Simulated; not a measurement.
# Ga2La4, r2SCAN: a self-consistent calculation at fixed positions

Program: an electronic-structure code (development build), plane waves with its own PAW datasets. The cell is a known structure type with other elements put in, at an estimated volume. It was generated, and needn't be a real material.

## Input

Lengths are in Å, energies in eV and positions fractional. Keys for the starting density, mixing and convergence are left out.

```yaml
crystal:
  lattice:
    - [0.0, 0.0, 6.428632]
    - [3.965722, -3.965722, 3.214316]
    - [3.965722, 3.965722, -3.214316]
  atoms:
    - { symbol: Ga, position: [0.25, 0.0, 0.0] }
    - { symbol: Ga, position: [0.75, 0.0, 0.0] }
    - { symbol: La, position: [0.6543, 0.5, 0.8086] }
    - { symbol: La, position: [0.1543, 0.1914, 0.5] }
    - { symbol: La, position: [0.3457, 0.5, 0.1914] }
    - { symbol: La, position: [0.8457, 0.8086, 0.5] }
kpoints:
  mp_grid: { grid: [4, 3, 3], shift: [0.5, 0.0, 0.0] }
magnetization:
  spin_polarized: false
scf:
  occupations: { method: gaussian, width: 0.0211 }
  lower_state_search: "off"
hamiltonian:
  pseudopotentials: { kind: paw }
  xc: r2scan
basis:
  ecutwfc: 500
```

## Result

- Free energy: -32640.9657 eV per cell, -5440.1610 eV per atom (its zero depends on the PAW datasets)
- Energy extrapolated to zero smearing: -32640.9635 eV per cell
- Valence electrons: 70
- k-points at the start of the run: 12
- Spin: not polarised

Electrons near each atom are the smooth valence density's integral over a sphere (radii in Å: Ga 1.40, La 1.40). The spheres may overlap, only waves up to 11 Å⁻¹ are summed, and the values aren't ionic charges.

| Atom | Electrons |
|---|---|
| Ga 1 | 11.88 |
| Ga 2 | 11.88 |
| La 3 | 8.16 |
| La 4 | 8.16 |
| La 5 | 8.16 |
| La 6 | 8.16 |

Long-wave Fourier components of the smooth valence density, as its integral over the cell times exp(-iG·r), in electrons:

| h k l | d, Å | Re | Im |
|---|---|---|---|
| 0 0 1 | 5.608 | 13.1 | 0.00 |
| 0 1 0 | 5.608 | 13.1 | 0.00 |
| 0 1 -1 | 3.966 | 12.5 | 0.00 |
| 0 1 1 | 3.966 | 12.5 | 0.00 |
| 2 1 -1 | 3.214 | -1.51 | 0.00 |
| 1 0 1 | 3.106 | -12.8 | 0.00 |
| 1 0 -2 | 3.106 | 12.8 | 0.00 |
| 1 1 1 | 3.106 | 12.8 | 0.00 |
| 1 1 -2 | 3.106 | -12.8 | 0.00 |
| 1 2 0 | 3.106 | -12.8 | 0.00 |
| 1 2 -1 | 3.106 | 12.8 | 0.00 |
| 1 -1 0 | 3.106 | 12.8 | 0.00 |
| 1 -1 -1 | 3.106 | -12.8 | 0.00 |
| 0 0 2 | 2.804 | 19.1 | 0.00 |

This state isn't known to be the ground state.
